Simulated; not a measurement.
# Li2La2Cs2Se6S, PBE: a self-consistent calculation at fixed positions

Program: an electronic-structure code (development build), plane waves with its own PAW datasets. The cell is a crystal's, with a point defect. It was generated, and needn't be a real material.

## Input

Lengths are in Å, energies in eV and positions fractional. Keys for the starting density, mixing and convergence are left out.

```yaml
crystal:
  lattice:
    - [4.390575, -0.004983, -0.025249]
    - [2.204192, -7.841794, -0.006224]
    - [0.065446, 0.009284, -11.25897]
  atoms:
    - { symbol: Li, position: [0.476002, 0.08213, 0.7198] }
    - { symbol: Li, position: [0.613345, 0.891453, 0.250248] }
    - { symbol: La, position: [0.966346, 0.012106, 0.00633] }
    - { symbol: La, position: [0.063527, 0.002261, 0.496082] }
    - { symbol: Cs, position: [0.71627, 0.502354, 0.764215] }
    - { symbol: Cs, position: [0.222068, 0.481557, 0.250263] }
    - { symbol: Se, position: [0.339307, 0.24155, 0.939219] }
    - { symbol: Se, position: [0.694509, 0.719032, 0.447321] }
    - { symbol: Se, position: [0.635574, 0.780447, 0.035096] }
    - { symbol: Se, position: [0.444807, 0.240754, 0.525675] }
    - { symbol: Se, position: [0.002267, 0.844699, 0.732413] }
    - { symbol: Se, position: [0.943646, 0.109619, 0.252921] }
    - { symbol: S, position: [0.204465, 0.639959, 0.524346] }
kpoints:
  mp_grid: { grid: [4, 3, 2], shift: [0.0, 0.0, 0.5] }
magnetization:
  spin_polarized: false
scf:
  occupations: { method: gaussian, width: 0.0982 }
  lower_state_search: "off"
hamiltonian:
  pseudopotentials: { kind: paw }
  xc: pbe
total_charge: 2
basis:
  ecutwfc: 420
```

## Result

- Free energy: -57994.2845 eV per cell, -4461.0988 eV per atom (its zero depends on the PAW datasets)
- Energy extrapolated to zero smearing: -57994.2522 eV per cell
- Valence electrons: 146
- k-points at the start of the run: 12
- Spin: not polarised

Electrons near each atom are the smooth valence density's integral over a sphere (radii in Å: Li 1.40, La 1.40, Cs 1.40, Se 1.40, S 1.32). The spheres may overlap, only waves up to 11 Å⁻¹ are summed, and the values aren't ionic charges.

| Atom | Electrons |
|---|---|
| Li 1 | 2.63 |
| Li 2 | 2.68 |
| La 3 | 8.19 |
| La 4 | 8.20 |
| Cs 5 | 6.67 |
| Cs 6 | 6.67 |
| Se 7 | 14.88 |
| Se 8 | 14.98 |
| Se 9 | 14.93 |
| Se 10 | 14.96 |
| Se 11 | 14.83 |
| Se 12 | 14.97 |
| S 13 | 5.12 |

Long-wave Fourier components of the smooth valence density, as its integral over the cell times exp(-iG·r), in electrons:

| h k l | d, Å | Re | Im |
|---|---|---|---|
| 0 0 1 | 11.258 | -7.77 | -0.13 |
| 0 1 0 | 7.839 | 26.2 | 5.04 |
| 0 1 -1 | 6.438 | 10.7 | -0.40 |
| 0 1 1 | 6.428 | 1.68 | -7.06 |
| 0 0 2 | 5.629 | 22.5 | 3.89 |
| 0 1 -2 | 4.576 | -4.01 | 4.94 |
| 0 1 2 | 4.569 | 7.70 | -4.80 |
| 1 1 0 | 4.230 | -9.82 | 13.8 |
| 1 0 0 | 4.225 | 1.95 | 7.14 |
| 1 1 1 | 3.974 | -22.3 | -8.83 |
| 1 0 1 | 3.971 | 7.71 | -3.37 |
| 1 1 -1 | 3.946 | 6.22 | -5.82 |
| 1 0 -1 | 3.941 | -8.93 | 2.74 |
| 0 2 0 | 3.920 | -29.2 | -6.94 |

This state isn't known to be the ground state.
